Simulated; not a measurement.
# P2Cs2Mn2, PBE: a self-consistent calculation at fixed positions

Program: an electronic-structure code (development build), plane waves with its own PAW datasets. The cell matches entry 1521905 of the Crystallography Open Database, at 0.974 times its volume per atom.

## Input

Lengths are in Å, energies in eV and positions fractional. Keys for the starting density, mixing and convergence are left out.

```yaml
crystal:
  lattice:
    - [4.241865, 0.0, 0.0]
    - [0.0, 4.241865, 0.0]
    - [0.0, 0.0, 8.659153]
  atoms:
    - { symbol: P, position: [0.0, 0.5, 0.15] }
    - { symbol: P, position: [0.5, 0.0, 0.85] }
    - { symbol: Cs, position: [0.0, 0.5, 0.655] }
    - { symbol: Cs, position: [0.5, 0.0, 0.345] }
    - { symbol: Mn, position: [0.0, 0.0, 0.0] }
    - { symbol: Mn, position: [0.5, 0.5, 0.0] }
kpoints:
  mp_grid: { grid: [4, 4, 2], shift: [0.5, 0.5, 0.0] }
magnetization:
  spin_polarized: false
scf:
  occupations: { method: fermi_dirac }
  lower_state_search: "off"
hamiltonian:
  pseudopotentials: { kind: paw }
  xc: pbe
basis:
  ecutwfc: 420
```

## Result

- Free energy: -20650.9328 eV per cell, -3441.8221 eV per atom (its zero depends on the PAW datasets)
- Energy extrapolated to zero smearing: -20650.7789 eV per cell
- Valence electrons: 58
- k-points at the start of the run: 6
- Spin: not polarised

Electrons near each atom are the smooth valence density's integral over a sphere (radii in Å: P 1.39, Cs 1.40, Mn 1.40). The spheres may overlap, only waves up to 11 Å⁻¹ are summed, and the values aren't ionic charges.

| Atom | Electrons |
|---|---|
| P 1 | 4.53 |
| P 2 | 4.53 |
| Cs 3 | 6.72 |
| Cs 4 | 6.72 |
| Mn 5 | 14.37 |
| Mn 6 | 14.37 |

Long-wave Fourier components of the smooth valence density, as its integral over the cell times exp(-iG·r), in electrons:

| h k l | d, Å | Re | Im |
|---|---|---|---|
| 0 0 1 | 8.659 | 25.3 | 0.00 |
| 0 0 2 | 4.330 | 18.9 | 0.00 |
| 0 1 1 | 3.809 | 0.00 | -2.80 |
| 0 1 -1 | 3.809 | 0.00 | 2.80 |
| 1 0 1 | 3.809 | 0.00 | 2.80 |
| 1 0 -1 | 3.809 | 0.00 | -2.80 |
| 0 1 2 | 3.030 | 0.00 | 9.04 |
| 0 1 -2 | 3.030 | 0.00 | -9.04 |
| 1 0 2 | 3.030 | 0.00 | -9.04 |
| 1 0 -2 | 3.030 | 0.00 | 9.04 |
| 1 1 0 | 2.999 | 11.2 | 0.00 |
| 1 -1 0 | 2.999 | 11.2 | 0.00 |
| 0 0 3 | 2.886 | 22.5 | 0.00 |
| 1 1 1 | 2.834 | 21.3 | 0.00 |

This state isn't known to be the ground state.
